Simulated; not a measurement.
# Nd2B2Pb2, a composed functional +U: a self-consistent calculation at fixed positions

Program: an electronic-structure code (development build), plane waves with its own PAW datasets. The cell is a known structure type with other elements put in, at an estimated volume. It was generated, and needn't be a real material.

## Input

Lengths are in Å, energies in eV and positions fractional. Keys for the starting density, mixing and convergence are left out.

```yaml
crystal:
  lattice:
    - [2.180484, 3.776706, 0.0]
    - [-2.180484, 3.776706, 0.0]
    - [0.0, 0.0, 7.93497]
  atoms:
    - { symbol: Nd, position: [0.0, 0.0, 0.5] }
    - { symbol: Nd, position: [0.0, 0.0, 0.0] }
    - { symbol: B, position: [0.6667, 0.6666, 0.75] }
    - { symbol: B, position: [0.3334, 0.3333, 0.25] }
    - { symbol: Pb, position: [0.3333, 0.3334, 0.75] }
    - { symbol: Pb, position: [0.6666, 0.6667, 0.25] }
kpoints:
  mp_grid: { grid: [5, 5, 3], shift: [0.0, 0.0, 0.5] }
magnetization:
  spin_polarized: false
scf:
  occupations: { method: fermi_dirac, width: 0.0676 }
hamiltonian:
  pseudopotentials: { kind: paw }
  xc: { exchange: { slater: 0.56, rpw86: 0.44 }, correlation: vwn5 }
  hubbard:
    projectors: all-electron-ortho-atomic
    sites: [{ species: Nd, l: f, u_eff: 5.04 }]
basis:
  ecutwfc: 420
```

## Result

- Free energy: -38501.1871 eV per cell, -6416.8645 eV per atom (its zero depends on the PAW datasets)
- Energy extrapolated to zero smearing: -38501.1387 eV per cell
- Valence electrons: 62
- k-points at the start of the run: 38 (the crystal's symmetry wasn't imposed)
- Spin: not polarised

Electrons near each atom are the smooth valence density's integral over a sphere (radii in Å: Nd 1.40, B 1.15, Pb 1.40). The spheres may overlap, only waves up to 11 Å⁻¹ are summed, and the values aren't ionic charges.

| Atom | Electrons |
|---|---|
| Nd 1 | 11.64 |
| Nd 2 | 11.64 |
| B 3 | 2.42 |
| B 4 | 2.42 |
| Pb 5 | 12.29 |
| Pb 6 | 12.29 |

Eigenvalues of the Hubbard occupation matrices (for one spin):

- Nd 1 4f: 0.00 0.00 0.00 0.01 0.01 0.81 0.97
- Nd 2 4f: 0.00 0.00 0.00 0.01 0.01 0.81 0.97

Long-wave Fourier components of the smooth valence density, as its integral over the cell times exp(-iG·r), in electrons:

| h k l | d, Å | Re | Im |
|---|---|---|---|
| 0 0 2 | 3.967 | -5.19 | 0.00 |
| 0 1 0 | 3.777 | 5.66 | 0.00 |
| 1 0 0 | 3.777 | 5.66 | 0.00 |
| 1 1 0 | 3.777 | 5.67 | 0.00 |
| 0 1 1 | 3.410 | 11.8 | -0.01 |
| 0 1 -1 | 3.410 | -11.8 | 0.01 |
| 1 0 1 | 3.410 | 11.8 | 0.01 |
| 1 0 -1 | 3.410 | -11.8 | -0.01 |
| 1 1 1 | 3.410 | -11.8 | 0.00 |
| 1 1 -1 | 3.410 | 11.8 | 0.00 |
| 0 1 2 | 2.736 | 19.6 | 0.00 |
| 0 1 -2 | 2.736 | 19.6 | 0.00 |
| 1 0 2 | 2.736 | 19.6 | 0.00 |
| 1 0 -2 | 2.736 | 19.6 | 0.00 |

This state isn't known to be the ground state.
